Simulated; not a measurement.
# K2Cs2Te4, HSE06: a self-consistent calculation at fixed positions

Program: an electronic-structure code (development build), plane waves with its own PAW datasets. The cell is a known structure type with other elements put in, at an estimated volume. It was generated, and needn't be a real material.

## Input

Lengths are in Å, energies in eV and positions fractional. Keys for the starting density, mixing and convergence are left out.

```yaml
crystal:
  lattice:
    - [-4.528386, 4.528386, 3.851076]
    - [4.528386, -4.528386, 3.851076]
    - [4.528386, 4.528386, -3.851076]
  atoms:
    - { symbol: K, position: [0.25, 0.25, 0.0] }
    - { symbol: K, position: [0.75, 0.75, 0.0] }
    - { symbol: Cs, position: [0.75, 0.25, 0.5] }
    - { symbol: Cs, position: [0.25, 0.75, 0.5] }
    - { symbol: Te, position: [0.17544, 0.32456, 0.5] }
    - { symbol: Te, position: [0.32456, 0.82456, 0.14912] }
    - { symbol: Te, position: [0.82456, 0.67544, 0.5] }
    - { symbol: Te, position: [0.67544, 0.17544, 0.85088] }
kpoints:
  mp_grid: { grid: [2, 2, 2], shift: [0, 0, 0] }
magnetization:
  spin_polarized: false
scf:
  occupations: { method: fermi_dirac }
hamiltonian:
  pseudopotentials: { kind: paw }
  xc: hse06
basis:
  ecutwfc: 420
```

## Result

The hybrid ran on the mesh above. Its free energy and density were then corrected to a 3×3×3 mesh, by adding the change that a PBE run showed between the two meshes.

- Free energy: -42364.4723 eV per cell, -5295.5590 eV per atom (its zero depends on the PAW datasets)
- Valence electrons: 100
- k-points at the start of the run: 4
- Spin: not polarised

Electrons near each atom are the smooth valence density's integral over a sphere (radii in Å: K 1.40, Cs 1.40, Te 1.40). The spheres may overlap, only waves up to 11 Å⁻¹ are summed, and the values aren't ionic charges.

| Atom | Electrons |
|---|---|
| K 1 | 7.80 |
| K 2 | 7.80 |
| Cs 3 | 6.84 |
| Cs 4 | 6.84 |
| Te 5 | 14.12 |
| Te 6 | 14.12 |
| Te 7 | 14.12 |
| Te 8 | 14.12 |

Long-wave Fourier components of the smooth valence density, as its integral over the cell times exp(-iG·r), in electrons:

| h k l | d, Å | Re | Im |
|---|---|---|---|
| 0 0 1 | 6.404 | -9.99 | 0.00 |
| 1 -1 0 | 6.404 | -9.99 | 0.00 |
| 1 -1 1 | 4.528 | -5.65 | 0.00 |
| 1 -1 -1 | 4.528 | -5.65 | 0.00 |
| 1 1 -1 | 3.851 | 24.5 | 0.00 |
| 0 1 1 | 3.585 | 31.1 | 0.00 |
| 0 1 -2 | 3.585 | -31.1 | 0.00 |
| 1 0 1 | 3.585 | -31.1 | 0.00 |
| 1 0 -2 | 3.585 | 31.1 | 0.00 |
| 1 -2 0 | 3.585 | -31.1 | 0.00 |
| 1 -2 1 | 3.585 | 31.1 | 0.00 |
| 2 -1 0 | 3.585 | 31.1 | 0.00 |
| 2 -1 -1 | 3.585 | -31.1 | 0.00 |
| 0 2 -1 | 3.300 | -12.2 | 0.00 |

This state isn't known to be the ground state.
